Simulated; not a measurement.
# Sr4Zn2N4, PBE: a self-consistent calculation at fixed positions

Program: an electronic-structure code (development build), plane waves with its own PAW datasets. The cell is a slab in vacuum. It was generated, and needn't be a real material.

## Input

Lengths are in Å, energies in eV and positions fractional. Keys for the starting density, mixing and convergence are left out.

```yaml
crystal:
  lattice:
    - [3.824278, 0.0, 0.0]
    - [0.141463, 3.947494, 0.0]
    - [0.0, 0.0, 21.67579]
  atoms:
    - { symbol: Sr, position: [0.542976, 0.586324, 0.147257] }
    - { symbol: Sr, position: [0.03805, 0.092257, 0.469957] }
    - { symbol: Sr, position: [0.050221, 0.077428, 0.265502] }
    - { symbol: Sr, position: [0.525103, 0.595317, 0.585914] }
    - { symbol: Zn, position: [0.07023, 0.081104, 0.046692] }
    - { symbol: Zn, position: [0.521531, 0.585546, 0.369608] }
    - { symbol: "N", position: [0.531693, 0.593345, 0.273458] }
    - { symbol: "N", position: [0.031351, 0.077807, 0.593335] }
    - { symbol: "N", position: [0.057239, 0.058167, 0.138554] }
    - { symbol: "N", position: [0.525738, 0.569076, 0.45856] }
kpoints:
  mp_grid: { grid: [5, 5, 1], shift: [0.0, 0.5, 0.0] }
magnetization:
  spin_polarized: false
scf:
  occupations: { method: fermi_dirac }
  lower_state_search: "off"
hamiltonian:
  pseudopotentials: { kind: paw }
  xc: pbe
basis:
  ecutwfc: 420
```

## Result

- Free energy: -22352.6526 eV per cell, -2235.2653 eV per atom (its zero depends on the PAW datasets)
- Energy extrapolated to zero smearing: -22352.5331 eV per cell
- Valence electrons: 84
- k-points at the start of the run: 13
- Spin: not polarised

Electrons near each atom are the smooth valence density's integral over a sphere (radii in Å: Sr 1.40, Zn 1.40, N 1.02). The spheres may overlap, only waves up to 11 Å⁻¹ are summed, and the values aren't ionic charges.

| Atom | Electrons |
|---|---|
| Sr 1 | 8.06 |
| Sr 2 | 8.08 |
| Sr 3 | 8.07 |
| Sr 4 | 8.05 |
| Zn 5 | 11.07 |
| Zn 6 | 11.43 |
| N 7 | 4.61 |
| N 8 | 4.49 |
| N 9 | 4.64 |
| N 10 | 4.66 |

Long-wave Fourier components of the smooth valence density, as its integral over the cell times exp(-iG·r), in electrons:

| h k l | d, Å | Re | Im |
|---|---|---|---|
| 0 0 1 | 21.676 | -16.3 | -33.8 |
| 0 0 2 | 10.838 | 10.8 | -12.2 |
| 0 0 3 | 7.225 | -1.20 | -3.25 |
| 0 0 4 | 5.419 | -5.83 | -11.4 |
| 0 0 5 | 4.335 | 3.67 | -6.01 |
| 0 1 0 | 3.947 | 0.75 | 1.20 |
| 0 1 1 | 3.884 | 15.0 | -4.16 |
| 0 1 -1 | 3.884 | 10.5 | -9.08 |
| 1 0 0 | 3.822 | -1.15 | -4.27 |
| 1 0 1 | 3.764 | 12.3 | -0.34 |
| 1 0 -1 | 3.764 | 14.7 | -7.68 |
| 0 1 2 | 3.709 | 2.06 | -15.6 |
| 0 1 -2 | 3.709 | 11.3 | 5.91 |
| 0 0 6 | 3.613 | -8.00 | 7.07 |

This state isn't known to be the ground state.
